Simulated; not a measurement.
# As4Ho2Fe8, r2SCAN: a self-consistent calculation at fixed positions

Program: an electronic-structure code (development build), plane waves with its own PAW datasets. The cell is a known structure type with other elements put in, at an estimated volume. It was generated, and needn't be a real material.

## Input

Lengths are in Å, energies in eV and positions fractional. Keys for the starting density, mixing and convergence are left out.

```yaml
crystal:
  lattice:
    - [7.407426, 0.0, 0.0]
    - [0.0, 7.407426, 0.0]
    - [0.0, 0.0, 3.972682]
  atoms:
    - { symbol: As, position: [0.2146, 0.7854, 0.0] }
    - { symbol: As, position: [0.7146, 0.7146, 0.5] }
    - { symbol: As, position: [0.7854, 0.2146, 0.0] }
    - { symbol: As, position: [0.2854, 0.2854, 0.5] }
    - { symbol: Ho, position: [0.0, 0.0, 0.5] }
    - { symbol: Ho, position: [0.5, 0.5, 0.0] }
    - { symbol: Fe, position: [0.092, 0.358, 0.0] }
    - { symbol: Fe, position: [0.142, 0.592, 0.5] }
    - { symbol: Fe, position: [0.908, 0.642, 0.0] }
    - { symbol: Fe, position: [0.858, 0.408, 0.5] }
    - { symbol: Fe, position: [0.592, 0.142, 0.5] }
    - { symbol: Fe, position: [0.642, 0.908, 0.0] }
    - { symbol: Fe, position: [0.408, 0.858, 0.5] }
    - { symbol: Fe, position: [0.358, 0.092, 0.0] }
kpoints:
  mp_grid: { grid: [3, 3, 5], shift: [0.5, 0.5, 0.5] }
magnetization:
  spin_polarized: false
scf:
  occupations: { method: fermi_dirac }
  lower_state_search: standard
hamiltonian:
  pseudopotentials: { kind: paw }
  xc: r2scan
basis:
  ecutwfc: 500
```

## Result

- Free energy: -78000.0078 eV per cell, -5571.4291 eV per atom (its zero depends on the PAW datasets)
- Energy extrapolated to zero smearing: -77999.3142 eV per cell
- Valence electrons: 230
- k-points at the start of the run: 9
- Spin: not polarised

Electrons near each atom are the smooth valence density's integral over a sphere (radii in Å: As 1.40, Ho 1.40, Fe 1.40). The spheres may overlap, only waves up to 11 Å⁻¹ are summed, and the values aren't ionic charges.

| Atom | Electrons |
|---|---|
| As 1 | 14.38 |
| As 2 | 14.38 |
| As 3 | 14.38 |
| As 4 | 14.38 |
| Ho 5 | 18.88 |
| Ho 6 | 18.88 |
| Fe 7 | 15.76 |
| Fe 8 | 15.76 |
| Fe 9 | 15.76 |
| Fe 10 | 15.76 |
| Fe 11 | 15.76 |
| Fe 12 | 15.76 |
| Fe 13 | 15.76 |
| Fe 14 | 15.76 |

Long-wave Fourier components of the smooth valence density, as its integral over the cell times exp(-iG·r), in electrons:

| h k l | d, Å | Re | Im |
|---|---|---|---|
| 1 1 0 | 5.238 | -21.8 | 0.00 |
| 1 -1 0 | 5.238 | -21.8 | 0.00 |
| 0 2 0 | 3.704 | -0.43 | 0.00 |
| 2 0 0 | 3.704 | -0.43 | 0.00 |
| 0 1 1 | 3.501 | -9.62 | 0.00 |
| 0 1 -1 | 3.501 | -9.62 | 0.00 |
| 1 0 1 | 3.501 | -9.62 | 0.00 |
| 1 0 -1 | 3.501 | -9.62 | 0.00 |
| 1 2 0 | 3.313 | 9.26 | 0.00 |
| 1 -2 0 | 3.313 | -9.26 | 0.00 |
| 2 1 0 | 3.313 | 9.26 | 0.00 |
| 2 -1 0 | 3.313 | -9.26 | 0.00 |
| 1 1 1 | 3.165 | -0.59 | 0.00 |
| 1 1 -1 | 3.165 | -0.59 | 0.00 |

This state isn't known to be the ground state.
